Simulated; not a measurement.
# WC, a composed functional: a self-consistent calculation at fixed positions

Program: an electronic-structure code (development build), plane waves with its own PAW datasets. The cell matches entry 2102256 of the Crystallography Open Database, at 1.038 times its volume per atom.

## Input

Lengths are in Å, energies in eV and positions fractional. Keys for the starting density, mixing and convergence are left out.

```yaml
crystal:
  lattice:
    - [2.93563502, 0.0, 0.0]
    - [-1.46781751, 2.5423304, 0.0]
    - [0.0, 0.0, 2.86263396]
  atoms:
    - { symbol: W, position: [0.0, 0.0, 0.0] }
    - { symbol: C, position: [0.66667, 0.33333, 0.5] }
kpoints:
  mp_grid: { grid: [7, 7, 6], shift: [0.0, 0.0, 0.5] }
magnetization:
  spin_polarized: false
scf:
  occupations: { method: fermi_dirac, width: 0.0119 }
hamiltonian:
  pseudopotentials: { kind: paw }
  xc: { exchange: { slater: 0.6, rpw86: 0.4 }, correlation: pbe }
basis:
  ecutwfc: 420
```

## Result

- Free energy: -10454.7180 eV per cell, -5227.3590 eV per atom (its zero depends on the PAW datasets)
- Energy extrapolated to zero smearing: -10454.7178 eV per cell
- Valence electrons: 18
- k-points at the start of the run: 24
- Spin: not polarised

Electrons near each atom are the smooth valence density's integral over a sphere (radii in Å: W 1.40, C 1.06). The spheres may overlap, only waves up to 11 Å⁻¹ are summed, and the values aren't ionic charges.

| Atom | Electrons |
|---|---|
| W 1 | 12.87 |
| C 2 | 4.00 |

Long-wave Fourier components of the smooth valence density, as its integral over the cell times exp(-iG·r), in electrons:

| h k l | d, Å | Re | Im |
|---|---|---|---|
| 0 0 1 | 2.863 | 4.67 | 0.00 |
| 0 1 0 | 2.542 | 4.91 | -1.61 |
| 1 0 0 | 2.542 | 4.91 | 1.61 |
| 1 -1 0 | 2.542 | 4.91 | -1.61 |
| 0 1 1 | 1.901 | 3.98 | 0.92 |
| 0 1 -1 | 1.901 | 3.98 | 0.92 |
| 1 0 1 | 1.901 | 3.98 | -0.92 |
| 1 0 -1 | 1.901 | 3.98 | -0.92 |
| 1 -1 1 | 1.901 | 3.98 | 0.92 |
| 1 -1 -1 | 1.901 | 3.98 | 0.92 |
| 1 1 0 | 1.468 | 2.12 | 0.00 |
| 2 -1 0 | 1.468 | 2.12 | 0.00 |
| 1 -2 0 | 1.468 | 2.12 | 0.00 |
| 0 0 2 | 1.431 | 1.91 | 0.00 |

This state isn't known to be the ground state.
